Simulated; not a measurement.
# Ba2Au2Sb2, PBE: a self-consistent calculation at fixed positions

Program: an electronic-structure code (development build), plane waves with its own PAW datasets. The cell is strained, with displaced atoms. It was generated, and needn't be a real material.

## Input

Lengths are in Å, energies in eV and positions fractional. Keys for the starting density, mixing and convergence are left out.

```yaml
crystal:
  lattice:
    - [2.439422, 3.906422, -0.094433]
    - [-2.415376, 3.892538, -0.11464]
    - [0.039626, -0.236719, 8.955572]
  atoms:
    - { symbol: Ba, position: [0.96316, 0.077771, 0.02285] }
    - { symbol: Ba, position: [0.012952, 0.955391, 0.492305] }
    - { symbol: Au, position: [0.423625, 0.320181, 0.264793] }
    - { symbol: Au, position: [0.651933, 0.691985, 0.755691] }
    - { symbol: Sb, position: [0.295905, 0.28109, 0.73968] }
    - { symbol: Sb, position: [0.686568, 0.648202, 0.247692] }
kpoints:
  mp_grid: { grid: [4, 5, 2], shift: [0.0, 0.0, 0.5] }
magnetization:
  spin_polarized: false
scf:
  occupations: { method: methfessel_paxton, width: 0.0407 }
  lower_state_search: "off"
hamiltonian:
  pseudopotentials: { kind: paw }
  xc: pbe
basis:
  ecutwfc: 420
```

## Result

- Free energy: -51169.9024 eV per cell, -8528.3171 eV per atom (its zero depends on the PAW datasets)
- Energy extrapolated to zero smearing: -51169.9023 eV per cell
- Valence electrons: 88
- k-points at the start of the run: 20
- Spin: not polarised

Electrons near each atom are the smooth valence density's integral over a sphere (radii in Å: Ba 1.40, Au 1.40, Sb 1.40). The spheres may overlap, only waves up to 11 Å⁻¹ are summed, and the values aren't ionic charges.

| Atom | Electrons |
|---|---|
| Ba 1 | 7.43 |
| Ba 2 | 7.44 |
| Au 3 | 18.11 |
| Au 4 | 17.96 |
| Sb 5 | 13.33 |
| Sb 6 | 13.52 |

Long-wave Fourier components of the smooth valence density, as the integral over the cell of the density times exp(-iG·r), in electrons:

| h k l | d, Å | Re | Im |
|---|---|---|---|
| 0 0 1 | 8.946 | -1.81 | -1.56 |
| 0 0 2 | 4.473 | -41.5 | 0.95 |
| 1 0 0 | 4.132 | -18.2 | 5.60 |
| 0 1 0 | 4.109 | -10.3 | -2.57 |
| 1 1 0 | 3.895 | -13.6 | -2.16 |
| 0 1 -1 | 3.785 | 6.87 | -5.56 |
| 1 0 -1 | 3.781 | -1.51 | -1.10 |
| 1 0 1 | 3.722 | 3.12 | 7.66 |
| 0 1 1 | 3.684 | -6.84 | 3.23 |
| 1 1 -1 | 3.643 | -10.7 | 7.54 |
| 1 1 1 | 3.504 | 10.9 | -15.5 |
| 0 1 -2 | 3.081 | 23.3 | 1.77 |
| 1 0 -2 | 3.067 | 30.5 | -0.96 |
| 1 1 -2 | 3.018 | 27.4 | 1.60 |

This state isn't known to be the ground state.
